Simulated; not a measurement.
# Ho2As4In2K4, PBE: a self-consistent calculation at fixed positions

Program: an electronic-structure code (development build), plane waves with its own PAW datasets. The cell is a known structure type with other elements put in, at an estimated volume. It was generated, and needn't be a real material.

## Input

Lengths are in Å, energies in eV and positions fractional. Keys for the starting density, mixing and convergence are left out.

```yaml
crystal:
  lattice:
    - [0.0, 0.0, 6.870518]
    - [6.858363, 0.0, 0.0]
    - [3.429181, 7.742741, -3.435259]
  atoms:
    - { symbol: Ho, position: [0.25, 0.0, 0.0] }
    - { symbol: Ho, position: [0.75, 0.0, 0.0] }
    - { symbol: As, position: [0.60102, 0.61508, 0.20204] }
    - { symbol: As, position: [0.39898, 0.38492, 0.79796] }
    - { symbol: As, position: [0.89898, 0.81712, 0.79796] }
    - { symbol: As, position: [0.10102, 0.18288, 0.20204] }
    - { symbol: In, position: [0.75, 0.5, 0.0] }
    - { symbol: In, position: [0.25, 0.5, 0.0] }
    - { symbol: K, position: [0.8239, 0.41513, 0.6478] }
    - { symbol: K, position: [0.1761, 0.58487, 0.3522] }
    - { symbol: K, position: [0.6761, 0.06293, 0.3522] }
    - { symbol: K, position: [0.3239, 0.93707, 0.6478] }
kpoints:
  mp_grid: { grid: [3, 3, 3], shift: [0.0, 0.0, 0.5] }
magnetization:
  spin_polarized: false
scf:
  occupations: { method: gaussian, width: 0.2826 }
  lower_state_search: "off"
hamiltonian:
  pseudopotentials: { kind: paw }
  xc: pbe
basis:
  ecutwfc: 420
```

## Result

- Free energy: -59411.8359 eV per cell, -4950.9863 eV per atom (its zero depends on the PAW datasets)
- Energy extrapolated to zero smearing: -59411.0159 eV per cell
- Valence electrons: 164
- k-points at the start of the run: 8
- Spin: not polarised

Electrons near each atom are the smooth valence density's integral over a sphere (radii in Å: Ho 1.40, As 1.40, In 1.40, K 1.40). The spheres may overlap, only waves up to 11 Å⁻¹ are summed, and the values aren't ionic charges.

| Atom | Electrons |
|---|---|
| Ho 1 | 19.01 |
| Ho 2 | 19.01 |
| As 3 | 14.04 |
| As 4 | 14.04 |
| As 5 | 14.04 |
| As 6 | 14.04 |
| In 7 | 11.51 |
| In 8 | 11.51 |
| K 9 | 7.84 |
| K 10 | 7.84 |
| K 11 | 7.84 |
| K 12 | 7.84 |

Long-wave Fourier components of the smooth valence density, as its integral over the cell times exp(-iG·r), in electrons:

| h k l | d, Å | Re | Im |
|---|---|---|---|
| 0 0 1 | 7.743 | 59.9 | 0.00 |
| 0 1 0 | 6.271 | 6.36 | 0.00 |
| 0 1 1 | 6.271 | 6.36 | 0.00 |
| 0 1 2 | 4.124 | 15.3 | 0.00 |
| 0 1 -1 | 4.124 | 15.3 | 0.00 |
| 1 1 1 | 4.113 | -24.8 | 0.00 |
| 1 1 -1 | 4.113 | 24.8 | 0.00 |
| 1 -1 0 | 4.113 | 24.8 | 0.00 |
| 1 -1 -2 | 4.113 | -24.8 | 0.00 |
| 0 0 2 | 3.871 | 4.19 | 0.00 |
| 2 0 -1 | 3.435 | 20.0 | 0.00 |
| 0 2 1 | 3.429 | -15.8 | 0.00 |
| 2 0 0 | 3.140 | -44.0 | 0.00 |
| 2 0 -2 | 3.140 | -44.0 | 0.00 |

This state isn't known to be the ground state.
